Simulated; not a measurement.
# Sb12Be4, BLYP: a self-consistent calculation at fixed positions

Program: an electronic-structure code (development build), plane waves with its own PAW datasets. The cell is a known structure type with other elements put in, then strained and with its atoms displaced. It was generated, and needn't be a real material.

## Input

Lengths are in Å, energies in eV and positions fractional. Keys for the starting density, mixing and convergence are left out.

```yaml
crystal:
  lattice:
    - [7.002758, 0.000405, 0.002035]
    - [0.000405, 7.008272, -0.002101]
    - [0.002139, -0.002208, 7.37691]
  atoms:
    - { symbol: Sb, position: [0.996196, 0.500272, 0.011603] }
    - { symbol: Sb, position: [0.991328, 0.510738, 0.487357] }
    - { symbol: Sb, position: [0.486778, 0.002321, 0.484145] }
    - { symbol: Sb, position: [0.49193, 0.979572, 0.003385] }
    - { symbol: Be, position: [0.35431, 0.363561, 0.013988] }
    - { symbol: Be, position: [0.177519, 0.871176, 0.502953] }
    - { symbol: Be, position: [0.64168, 0.652587, 0.005325] }
    - { symbol: Be, position: [0.842308, 0.160134, 0.49441] }
    - { symbol: Sb, position: [0.146845, 0.167801, 0.252488] }
    - { symbol: Sb, position: [0.349084, 0.648156, 0.758152] }
    - { symbol: Sb, position: [0.840746, 0.854839, 0.253764] }
    - { symbol: Sb, position: [0.668789, 0.338335, 0.749558] }
    - { symbol: Sb, position: [0.624838, 0.335859, 0.241178] }
    - { symbol: Sb, position: [0.862129, 0.821917, 0.737823] }
    - { symbol: Sb, position: [0.356862, 0.663464, 0.261086] }
    - { symbol: Sb, position: [0.15701, 0.157023, 0.755875] }
kpoints:
  mp_grid: { grid: [3, 3, 3], shift: [0.0, 0.0, 0.0] }
magnetization:
  spin_polarized: false
scf:
  occupations: { method: fermi_dirac, width: 0.0927 }
  lower_state_search: "off"
hamiltonian:
  pseudopotentials: { kind: paw }
  xc: blyp
basis:
  ecutwfc: 420
```

## Result

- Free energy: -78375.6854 eV per cell, -4898.4803 eV per atom (its zero depends on the PAW datasets)
- Energy extrapolated to zero smearing: -78375.5837 eV per cell
- Valence electrons: 188
- k-points at the start of the run: 14
- Spin: not polarised

Electrons near each atom are the smooth valence density's integral over a sphere (radii in Å: Sb 1.40, Be 1.31). The spheres may overlap, only waves up to 11 Å⁻¹ are summed, and the values aren't ionic charges.

| Atom | Electrons |
|---|---|
| Sb 1 | 13.11 |
| Sb 2 | 13.11 |
| Sb 3 | 13.19 |
| Sb 4 | 13.13 |
| Be 5 | 1.75 |
| Be 6 | 1.83 |
| Be 7 | 1.76 |
| Be 8 | 1.70 |
| Sb 9 | 13.12 |
| Sb 10 | 13.09 |
| Sb 11 | 13.10 |
| Sb 12 | 13.08 |
| Sb 13 | 13.15 |
| Sb 14 | 13.07 |
| Sb 15 | 13.15 |
| Sb 16 | 13.07 |

Long-wave Fourier components of the smooth valence density, as its integral over the cell times exp(-iG·r), in electrons:

| h k l | d, Å | Re | Im |
|---|---|---|---|
| 0 0 1 | 7.377 | -0.53 | -3.91 |
| 0 1 0 | 7.008 | -0.90 | 1.50 |
| 1 0 0 | 7.003 | -1.14 | -1.45 |
| 0 1 -1 | 5.082 | -2.67 | 1.23 |
| 1 0 1 | 5.080 | -4.07 | 2.97 |
| 0 1 1 | 5.079 | -5.04 | -2.97 |
| 1 0 -1 | 5.077 | -3.53 | -3.93 |
| 1 1 0 | 4.954 | -16.6 | -2.16 |
| 1 -1 0 | 4.953 | -15.3 | -1.71 |
| 1 -1 1 | 4.114 | 5.50 | 2.99 |
| 1 1 -1 | 4.113 | -3.48 | -4.96 |
| 1 1 1 | 4.113 | 0.22 | 0.55 |
| 1 -1 -1 | 4.111 | -2.00 | 2.12 |
| 0 0 2 | 3.688 | -37.8 | 2.82 |

This state isn't known to be the ground state.
